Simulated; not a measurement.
# P2Se2, PBE: a self-consistent calculation at fixed positions

Program: an electronic-structure code (development build), plane waves with its own PAW datasets. The cell is a known structure type with other elements put in, at an estimated volume. It was generated, and needn't be a real material.

## Input

Lengths are in Å, energies in eV and positions fractional. Keys for the starting density, mixing and convergence are left out.

```yaml
crystal:
  lattice:
    - [1.831797, 3.17276, 0.0]
    - [-1.831797, 3.17276, 0.0]
    - [0.0, 0.0, 6.345476]
  atoms:
    - { symbol: P, position: [0.0, 0.0, 0.0] }
    - { symbol: P, position: [0.0, 0.0, 0.5] }
    - { symbol: Se, position: [0.3333, 0.3334, 0.25] }
    - { symbol: Se, position: [0.6666, 0.6667, 0.75] }
kpoints:
  mp_grid: { grid: [6, 6, 3], shift: [0.0, 0.0, 0.0] }
magnetization:
  spin_polarized: false
scf:
  occupations: { method: fermi_dirac, width: 0.0449 }
  lower_state_search: "off"
hamiltonian:
  pseudopotentials: { kind: paw }
  xc: pbe
basis:
  ecutwfc: 420
```

## Result

- Free energy: -12447.6644 eV per cell, -3111.9161 eV per atom (its zero depends on the PAW datasets)
- Energy extrapolated to zero smearing: -12447.6570 eV per cell
- Valence electrons: 42
- k-points at the start of the run: 26
- Spin: not polarised

Electrons near each atom are the smooth valence density's integral over a sphere (radii in Å: P 1.39, Se 1.40). The spheres may overlap, only waves up to 11 Å⁻¹ are summed, and the values aren't ionic charges.

| Atom | Electrons |
|---|---|
| P 1 | 4.32 |
| P 2 | 4.32 |
| Se 3 | 14.95 |
| Se 4 | 14.95 |

Long-wave Fourier components of the smooth valence density, as the integral over the cell of the density times exp(-iG·r), in electrons:

| h k l | d, Å | Re | Im |
|---|---|---|---|
| 0 1 0 | 3.173 | -7.36 | 0.00 |
| 1 0 0 | 3.173 | -7.36 | 0.00 |
| 1 1 0 | 3.173 | -7.36 | 0.00 |
| 0 0 2 | 3.173 | -18.5 | 0.00 |
| 0 1 1 | 2.838 | -18.1 | 0.01 |
| 0 1 -1 | 2.838 | 18.1 | -0.01 |
| 1 0 1 | 2.838 | -18.1 | -0.01 |
| 1 0 -1 | 2.838 | 18.1 | 0.01 |
| 1 1 1 | 2.838 | 18.1 | 0.00 |
| 1 1 -1 | 2.838 | -18.1 | 0.00 |
| 0 1 2 | 2.244 | 9.97 | 0.00 |
| 0 1 -2 | 2.244 | 9.97 | 0.00 |
| 1 0 2 | 2.244 | 9.97 | 0.00 |
| 1 0 -2 | 2.244 | 9.97 | 0.00 |

This state isn't known to be the ground state.
